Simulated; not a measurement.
# Y4F4S4, r2SCAN: a self-consistent calculation at fixed positions

Program: an electronic-structure code (development build), plane waves with its own PAW datasets. The cell is a crystal's, with a point defect. It was generated, and needn't be a real material.

## Input

Lengths are in Å, energies in eV and positions fractional. Keys for the starting density, mixing and convergence are left out.

```yaml
crystal:
  lattice:
    - [4.149395, 0.023098, -0.007425]
    - [-2.054694, 3.563492, 0.012746]
    - [-0.030552, 0.042922, 17.135834]
  atoms:
    - { symbol: "Y", position: [0.336833, 0.648428, 0.254711] }
    - { symbol: "Y", position: [0.660199, 0.300959, 0.74668] }
    - { symbol: F, position: [0.351719, 0.660728, 0.754709] }
    - { symbol: F, position: [0.657703, 0.332036, 0.252722] }
    - { symbol: S, position: [0.346452, 0.686808, 0.084386] }
    - { symbol: S, position: [0.640202, 0.32383, 0.585521] }
    - { symbol: S, position: [0.348184, 0.650677, 0.419009] }
    - { symbol: F, position: [0.674413, 0.318763, 0.91475] }
    - { symbol: F, position: [0.993707, 0.999387, 0.249939] }
    - { symbol: S, position: [0.982963, 0.979614, 0.741866] }
    - { symbol: "Y", position: [0.989668, 0.995372, 0.001088] }
    - { symbol: "Y", position: [0.964509, 0.96392, 0.511698] }
kpoints:
  mp_grid: { grid: [5, 5, 1], shift: [0.0, 0.0, 0.5] }
magnetization:
  spin_polarized: false
scf:
  occupations: { method: fermi_dirac }
  lower_state_search: "off"
hamiltonian:
  pseudopotentials: { kind: paw }
  xc: r2scan
total_charge: -1
basis:
  ecutwfc: 500
```

## Result

- Free energy: -22314.4824 eV per cell, -1859.5402 eV per atom (its zero depends on the PAW datasets)
- Energy extrapolated to zero smearing: -22314.4111 eV per cell
- Valence electrons: 97
- k-points at the start of the run: 13
- Spin: not polarised

Electrons near each atom are the smooth valence density's integral over a sphere (radii in Å: Y 1.40, F 0.96, S 1.32). The spheres may overlap, only waves up to 11 Å⁻¹ are summed, and the values aren't ionic charges.

| Atom | Electrons |
|---|---|
| Y 1 | 8.68 |
| Y 2 | 9.30 |
| F 3 | 6.81 |
| F 4 | 6.77 |
| S 5 | 5.41 |
| S 6 | 5.50 |
| S 7 | 5.41 |
| F 8 | 6.67 |
| F 9 | 6.77 |
| S 10 | 5.88 |
| Y 11 | 8.76 |
| Y 12 | 8.80 |

Long-wave Fourier components of the smooth valence density, as its integral over the cell times exp(-iG·r), in electrons:

| h k l | d, Å | Re | Im |
|---|---|---|---|
| 0 0 1 | 17.136 | 0.14 | 0.46 |
| 0 0 2 | 8.568 | -14.7 | -0.33 |
| 0 0 3 | 5.712 | 1.63 | 4.54 |
| 0 0 4 | 4.284 | 41.6 | -0.94 |
| 1 0 0 | 3.606 | -0.61 | 4.95 |
| 0 1 0 | 3.575 | 2.52 | -1.63 |
| 1 -1 0 | 3.571 | 2.66 | -0.23 |
| 1 0 -1 | 3.529 | 7.45 | 4.12 |
| 1 0 1 | 3.529 | -8.02 | -1.88 |
| 0 1 1 | 3.503 | 7.10 | -3.77 |
| 1 -1 -1 | 3.500 | -9.41 | 2.96 |
| 0 1 -1 | 3.496 | -7.28 | -1.64 |
| 1 -1 1 | 3.492 | 4.19 | -5.44 |
| 0 0 5 | 3.427 | -4.04 | 0.27 |

This state isn't known to be the ground state.
